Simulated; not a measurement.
# Br8Pa2, PBE: a self-consistent calculation at fixed positions

Program: an electronic-structure code (development build), plane waves with its own PAW datasets. The cell is a known structure type with other elements put in, at an estimated volume. It was generated, and needn't be a real material.

## Input

Lengths are in Å, energies in eV and positions fractional. Keys for the starting density, mixing and convergence are left out.

```yaml
crystal:
  lattice:
    - [-4.391254, 4.391254, 3.921567]
    - [4.391254, -4.391254, 3.921567]
    - [4.391254, 4.391254, -3.921567]
  atoms:
    - { symbol: Br, position: [0.352, 0.795, 0.557] }
    - { symbol: Br, position: [0.795, 0.738, 0.443] }
    - { symbol: Br, position: [0.738, 0.795, 0.943] }
    - { symbol: Br, position: [0.795, 0.352, 0.057] }
    - { symbol: Br, position: [0.648, 0.205, 0.443] }
    - { symbol: Br, position: [0.205, 0.648, 0.943] }
    - { symbol: Br, position: [0.262, 0.205, 0.057] }
    - { symbol: Br, position: [0.205, 0.262, 0.557] }
    - { symbol: Pa, position: [0.125, 0.875, 0.25] }
    - { symbol: Pa, position: [0.875, 0.125, 0.75] }
kpoints:
  mp_grid: { grid: [3, 3, 3], shift: [0.5, 0.5, 0.5] }
magnetization:
  spin_polarized: false
scf:
  occupations: { method: fermi_dirac }
  lower_state_search: "off"
hamiltonian:
  pseudopotentials: { kind: paw }
  xc: pbe
basis:
  ecutwfc: 420
```

## Result

- Free energy: -49575.2144 eV per cell, -4957.5214 eV per atom (its zero depends on the PAW datasets)
- Energy extrapolated to zero smearing: -49574.9178 eV per cell
- Valence electrons: 82
- k-points at the start of the run: 6
- Spin: not polarised

Electrons near each atom are the smooth valence density's integral over a sphere (radii in Å: Br 1.40, Pa 1.40). The spheres may overlap, only waves up to 11 Å⁻¹ are summed, and the values aren't ionic charges.

| Atom | Electrons |
|---|---|
| Br 1 | 6.14 |
| Br 2 | 6.14 |
| Br 3 | 6.14 |
| Br 4 | 6.14 |
| Br 5 | 6.14 |
| Br 6 | 6.14 |
| Br 7 | 6.14 |
| Br 8 | 6.14 |
| Pa 9 | 9.67 |
| Pa 10 | 9.67 |

Long-wave Fourier components of the smooth valence density, as its integral over the cell times exp(-iG·r), in electrons:

| h k l | d, Å | Re | Im |
|---|---|---|---|
| 0 1 0 | 5.850 | 12.1 | 0.00 |
| 0 1 -1 | 5.850 | -12.1 | 0.00 |
| 1 0 0 | 5.850 | 12.1 | 0.00 |
| 1 0 -1 | 5.850 | 12.1 | 0.00 |
| 1 -1 -1 | 4.391 | 19.6 | 0.00 |
| 1 -1 1 | 4.391 | -19.6 | 0.00 |
| 0 1 1 | 3.512 | 0.42 | 0.00 |
| 1 -2 0 | 3.512 | -0.42 | 0.00 |
| 1 -2 1 | 3.512 | -0.42 | 0.00 |
| 2 -1 0 | 3.512 | -0.42 | 0.00 |
| 2 -1 -1 | 3.512 | 0.42 | 0.00 |
| 0 1 -2 | 3.512 | -0.42 | 0.00 |
| 1 0 1 | 3.512 | -0.42 | 0.00 |
| 1 0 -2 | 3.512 | -0.42 | 0.00 |

This state isn't known to be the ground state.
